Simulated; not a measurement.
# In4O12B4, PBE: a self-consistent calculation at fixed positions

Program: an electronic-structure code (development build), plane waves with its own PAW datasets. The cell is a slab in vacuum. It was generated, and needn't be a real material.

## Input

Lengths are in Å, energies in eV and positions fractional. Keys for the starting density, mixing and convergence are left out.

```yaml
crystal:
  lattice:
    - [4.813191, 0.0, 0.0]
    - [2.435863, -4.217691, 0.0]
    - [0.0, 0.0, 23.51009747]
  atoms:
    - { symbol: In, position: [0.842286, 0.878043, 0.36751575] }
    - { symbol: In, position: [0.490378, 0.561694, 0.5855983] }
    - { symbol: In, position: [0.164345, 0.235776, 0.47719446] }
    - { symbol: In, position: [0.828562, 0.915835, 0.69349028] }
    - { symbol: O, position: [0.510624, 0.905239, 0.3103077] }
    - { symbol: O, position: [0.110738, 0.599936, 0.52683923] }
    - { symbol: O, position: [0.898645, 0.224792, 0.31379342] }
    - { symbol: O, position: [0.559943, 0.904404, 0.53521544] }
    - { symbol: O, position: [0.209185, 0.482136, 0.31081353] }
    - { symbol: O, position: [0.850628, 0.160723, 0.53021397] }
    - { symbol: O, position: [0.21786, 0.848142, 0.42102646] }
    - { symbol: O, position: [0.874878, 0.506548, 0.6397258] }
    - { symbol: O, position: [0.795477, 0.574493, 0.41898423] }
    - { symbol: O, position: [0.427073, 0.225751, 0.64118048] }
    - { symbol: O, position: [0.539278, 0.253746, 0.41842851] }
    - { symbol: O, position: [0.147429, 0.967517, 0.6416149] }
    - { symbol: B, position: [0.201423, 0.193963, 0.30650972] }
    - { symbol: B, position: [0.837282, 0.914634, 0.53091421] }
    - { symbol: B, position: [0.546765, 0.545721, 0.42108495] }
    - { symbol: B, position: [0.155008, 0.232786, 0.63816704] }
kpoints:
  mp_grid: { grid: [4, 4, 1], shift: [0.5, 0.0, 0.0] }
magnetization:
  spin_polarized: false
scf:
  occupations: { method: fermi_dirac }
hamiltonian:
  pseudopotentials: { kind: paw }
  xc: pbe
basis:
  ecutwfc: 420
```

## Result

- Free energy: -29827.2369 eV per cell, -1491.3618 eV per atom (its zero depends on the PAW datasets)
- Energy extrapolated to zero smearing: -29827.1242 eV per cell
- Valence electrons: 136
- k-points at the start of the run: 8
- Spin: not polarised

Electrons near each atom are the smooth valence density's integral over a sphere (radii in Å: In 1.40, O 0.95, B 1.15). The spheres may overlap, only waves up to 11 Å⁻¹ are summed, and the values aren't ionic charges.

| Atom | Electrons |
|---|---|
| In 1 | 11.79 |
| In 2 | 11.44 |
| In 3 | 11.59 |
| In 4 | 11.47 |
| O 5 | 5.68 |
| O 6 | 5.86 |
| O 7 | 5.67 |
| O 8 | 5.89 |
| O 9 | 5.62 |
| O 10 | 6.03 |
| O 11 | 5.76 |
| O 12 | 5.90 |
| O 13 | 6.03 |
| O 14 | 5.96 |
| O 15 | 5.83 |
| O 16 | 5.96 |
| B 17 | 4.72 |
| B 18 | 5.87 |
| B 19 | 5.03 |
| B 20 | 6.18 |

Long-wave Fourier components of the smooth valence density, as the integral over the cell of the density times exp(-iG·r), in electrons:

| h k l | d, Å | Re | Im |
|---|---|---|---|
| 0 0 1 | 23.510 | -96.6 | -2.13 |
| 0 0 2 | 11.755 | 18.3 | 0.56 |
| 0 0 3 | 7.837 | 27.3 | 2.77 |
| 0 0 4 | 5.878 | -17.4 | -2.27 |
| 0 0 5 | 4.702 | -10.2 | -2.65 |
| 0 1 0 | 4.218 | 9.50 | -0.14 |
| 1 1 0 | 4.193 | -6.13 | 7.29 |
| 1 0 0 | 4.168 | 7.89 | 6.05 |
| 0 1 1 | 4.151 | -4.92 | 2.40 |
| 0 1 -1 | 4.151 | -0.58 | 0.25 |
| 1 1 1 | 4.128 | 0.51 | 3.11 |
| 1 1 -1 | 4.128 | 5.13 | -6.31 |
| 1 0 1 | 4.104 | -6.17 | -2.39 |
| 1 0 -1 | 4.104 | -0.92 | -0.58 |

This state isn't known to be the ground state.
